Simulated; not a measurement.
# SnMn3, a composed functional: a self-consistent calculation at fixed positions

Program: an electronic-structure code (development build), plane waves with its own PAW datasets. The cell is a known structure type with other elements put in, then strained and with its atoms displaced. It was generated, and needn't be a real material.

## Input

Lengths are in Å, energies in eV and positions fractional. Keys for the starting density, mixing and convergence are left out.

```yaml
crystal:
  lattice:
    - [3.943313, 0.059239, -0.05468]
    - [0.059239, 3.96195, 0.074596]
    - [-0.05468, 0.074596, 4.015547]
  atoms:
    - { symbol: Sn, position: [0.973119, 0.994728, 0.000564] }
    - { symbol: Mn, position: [0.972175, 0.51422, 0.493872] }
    - { symbol: Mn, position: [0.488224, 0.008838, 0.477982] }
    - { symbol: Mn, position: [0.486513, 0.497736, 0.01062] }
kpoints:
  mp_grid: { grid: [5, 5, 5], shift: [0.0, 0.5, 0.0] }
magnetization:
  spin_polarized: false
scf:
  occupations: { method: fermi_dirac, width: 0.0943 }
  lower_state_search: "off"
hamiltonian:
  pseudopotentials: { kind: paw }
  xc: { exchange: { slater: 0.46, rpbe: 0.54 }, correlation: vwn5 }
basis:
  ecutwfc: 420
```

## Result

- Free energy: -17658.8601 eV per cell, -4414.7150 eV per atom (its zero depends on the PAW datasets)
- Energy extrapolated to zero smearing: -17658.6715 eV per cell
- Valence electrons: 59
- k-points at the start of the run: 63
- Spin: not polarised

Electrons near each atom are the smooth valence density's integral over a sphere (radii in Å: Sn 1.40, Mn 1.40). The spheres may overlap, only waves up to 11 Å⁻¹ are summed, and the values aren't ionic charges.

| Atom | Electrons |
|---|---|
| Sn 1 | 12.49 |
| Mn 2 | 14.41 |
| Mn 3 | 14.42 |
| Mn 4 | 14.42 |

Long-wave Fourier components of the smooth valence density, as its integral over the cell times exp(-iG·r), in electrons:

| h k l | d, Å | Re | Im |
|---|---|---|---|
| 0 0 1 | 4.012 | -1.95 | -2.99 |
| 0 1 0 | 3.958 | -2.04 | 0.57 |
| 1 0 0 | 3.941 | -2.32 | 1.87 |
| 0 1 1 | 2.873 | -2.21 | -0.60 |
| 1 0 -1 | 2.852 | -2.18 | -2.23 |
| 1 1 0 | 2.837 | -2.42 | 1.52 |
| 1 0 1 | 2.772 | -2.37 | 1.08 |
| 0 1 -1 | 2.766 | -2.14 | 0.11 |
| 1 -1 0 | 2.751 | -1.94 | -2.15 |
| 1 1 1 | 2.324 | 31.8 | 3.93 |
| 1 -1 -1 | 2.319 | 31.7 | 3.88 |
| 1 1 -1 | 2.309 | 31.6 | 2.04 |
| 1 -1 1 | 2.221 | 30.0 | 5.47 |
| 0 0 2 | 2.006 | 27.3 | 1.58 |

This state isn't known to be the ground state.
